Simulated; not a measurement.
# Sn8Ru2Li2, r2SCAN: a self-consistent calculation at fixed positions

Program: an electronic-structure code (development build), plane waves with its own PAW datasets. The cell is strained, with displaced atoms. It was generated, and needn't be a real material.

## Input

Lengths are in Å, energies in eV and positions fractional. Keys for the starting density, mixing and convergence are left out.

```yaml
crystal:
  lattice:
    - [-0.035252, 6.457129, -0.054002]
    - [6.347886, -0.035252, 0.098953]
    - [3.072913, 3.256455, -5.451967]
  atoms:
    - { symbol: Sn, position: [0.69149, 0.494529, 0.276126] }
    - { symbol: Sn, position: [0.524329, 0.029531, 0.267823] }
    - { symbol: Sn, position: [0.008862, 0.188542, 0.295157] }
    - { symbol: Sn, position: [0.202241, 0.707865, 0.260508] }
    - { symbol: Sn, position: [0.796009, 0.287696, 0.735803] }
    - { symbol: Sn, position: [0.981402, 0.780936, 0.735663] }
    - { symbol: Sn, position: [0.493286, 0.966899, 0.709558] }
    - { symbol: Sn, position: [0.286876, 0.470475, 0.733556] }
    - { symbol: Ru, position: [0.259832, 0.246243, 0.492605] }
    - { symbol: Ru, position: [0.744965, 0.747987, 0.503598] }
    - { symbol: Li, position: [0.01227, 0.990658, 0.998564] }
    - { symbol: Li, position: [0.52787, 0.499703, 0.983785] }
kpoints:
  mp_grid: { grid: [3, 3, 4], shift: [0.0, 0.0, 0.0] }
magnetization:
  spin_polarized: false
scf:
  occupations: { method: fermi_dirac, width: 0.0234 }
  lower_state_search: "off"
hamiltonian:
  pseudopotentials: { kind: paw }
  xc: r2scan
basis:
  ecutwfc: 500
```

## Result

- Free energy: -60502.0573 eV per cell, -5041.8381 eV per atom (its zero depends on the PAW datasets)
- Energy extrapolated to zero smearing: -60502.0543 eV per cell
- Valence electrons: 150
- k-points at the start of the run: 19
- Spin: not polarised

Electrons near each atom are the smooth valence density's integral over a sphere (radii in Å: Sn 1.40, Ru 1.40, Li 1.40). The spheres may overlap, only waves up to 11 Å⁻¹ are summed, and the values aren't ionic charges.

| Atom | Electrons |
|---|---|
| Sn 1 | 12.46 |
| Sn 2 | 12.45 |
| Sn 3 | 12.45 |
| Sn 4 | 12.36 |
| Sn 5 | 12.39 |
| Sn 6 | 12.42 |
| Sn 7 | 12.50 |
| Sn 8 | 12.40 |
| Ru 9 | 15.49 |
| Ru 10 | 15.47 |
| Li 11 | 2.99 |
| Li 12 | 3.10 |

Long-wave Fourier components of the smooth valence density, as the integral over the cell of the density times exp(-iG·r), in electrons:

| h k l | d, Å | Re | Im |
|---|---|---|---|
| 1 0 1 | 5.601 | 0.73 | 1.00 |
| 0 1 0 | 5.564 | 0.75 | -1.58 |
| 1 0 0 | 5.521 | -1.31 | 1.81 |
| 0 0 1 | 5.472 | -35.8 | 0.14 |
| 0 1 1 | 5.418 | -5.06 | 0.15 |
| 1 -1 0 | 4.550 | 3.12 | -0.82 |
| 1 1 1 | 4.502 | 7.11 | -3.01 |
| 1 -1 1 | 3.558 | -18.5 | -1.17 |
| 1 1 0 | 3.494 | -12.2 | 1.82 |
| 1 1 2 | 3.459 | -16.5 | 0.05 |
| 1 -1 -1 | 3.442 | -12.5 | -1.37 |
| 2 0 1 | 3.228 | -4.00 | -1.72 |
| 0 1 -1 | 3.205 | 0.54 | 3.32 |
| 1 0 2 | 3.199 | -1.25 | 3.61 |

This state isn't known to be the ground state.
